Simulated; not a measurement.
# Ca2Cl2F2, PBE: a self-consistent calculation at fixed positions

Program: an electronic-structure code (development build), plane waves with its own PAW datasets. The cell is strained, with displaced atoms. It was generated, and needn't be a real material.

## Input

Lengths are in Å, energies in eV and positions fractional. Keys for the starting density, mixing and convergence are left out.

```yaml
crystal:
  lattice:
    - [3.921789, -0.018029, 0.073107]
    - [-0.018029, 3.996272, 0.021334]
    - [0.128003, 0.037353, 6.691281]
  atoms:
    - { symbol: Ca, position: [0.204856, 0.287175, 0.208029] }
    - { symbol: Ca, position: [0.716518, 0.777797, 0.797882] }
    - { symbol: Cl, position: [0.243899, 0.278863, 0.623087] }
    - { symbol: Cl, position: [0.795507, 0.726841, 0.344419] }
    - { symbol: F, position: [0.742981, 0.243948, 0.002291] }
    - { symbol: F, position: [0.27228, 0.845869, 0.014648] }
kpoints:
  mp_grid: { grid: [5, 5, 3], shift: [0.5, 0.5, 0.5] }
magnetization:
  spin_polarized: false
scf:
  occupations: { method: fermi_dirac }
  lower_state_search: "off"
hamiltonian:
  pseudopotentials: { kind: paw }
  xc: pbe
basis:
  ecutwfc: 420
```

## Result

- Free energy: -7422.1657 eV per cell, -1237.0276 eV per atom (its zero depends on the PAW datasets)
- Energy extrapolated to zero smearing: -7422.1657 eV per cell
- Valence electrons: 48
- k-points at the start of the run: 38
- Spin: not polarised

Electrons near each atom are the smooth valence density's integral over a sphere (radii in Å: Ca 1.40, Cl 1.28, F 0.96). The spheres may overlap, only waves up to 11 Å⁻¹ are summed, and the values aren't ionic charges.

| Atom | Electrons |
|---|---|
| Ca 1 | 8.52 |
| Ca 2 | 8.38 |
| Cl 3 | 6.26 |
| Cl 4 | 6.31 |
| F 5 | 6.73 |
| F 6 | 6.74 |

Long-wave Fourier components of the smooth valence density, as its integral over the cell times exp(-iG·r), in electrons:

| h k l | d, Å | Re | Im |
|---|---|---|---|
| 0 0 1 | 6.687 | 10.3 | -1.67 |
| 0 1 0 | 3.996 | 1.78 | -1.00 |
| 1 0 0 | 3.920 | 0.91 | -0.03 |
| 0 1 1 | 3.447 | -0.50 | 1.92 |
| 1 0 1 | 3.439 | -7.52 | -2.69 |
| 0 1 -1 | 3.413 | 9.32 | -2.31 |
| 0 0 2 | 3.344 | -0.14 | -1.15 |
| 1 0 -1 | 3.327 | 3.90 | 4.69 |
| 1 -1 0 | 2.811 | 5.49 | 1.55 |
| 1 1 0 | 2.785 | -7.63 | -2.74 |
| 1 -1 1 | 2.610 | -11.6 | -0.35 |
| 1 1 1 | 2.603 | 9.26 | -3.62 |
| 1 0 2 | 2.593 | -12.7 | -1.31 |
| 0 1 2 | 2.579 | -6.30 | -1.24 |

This state isn't known to be the ground state.
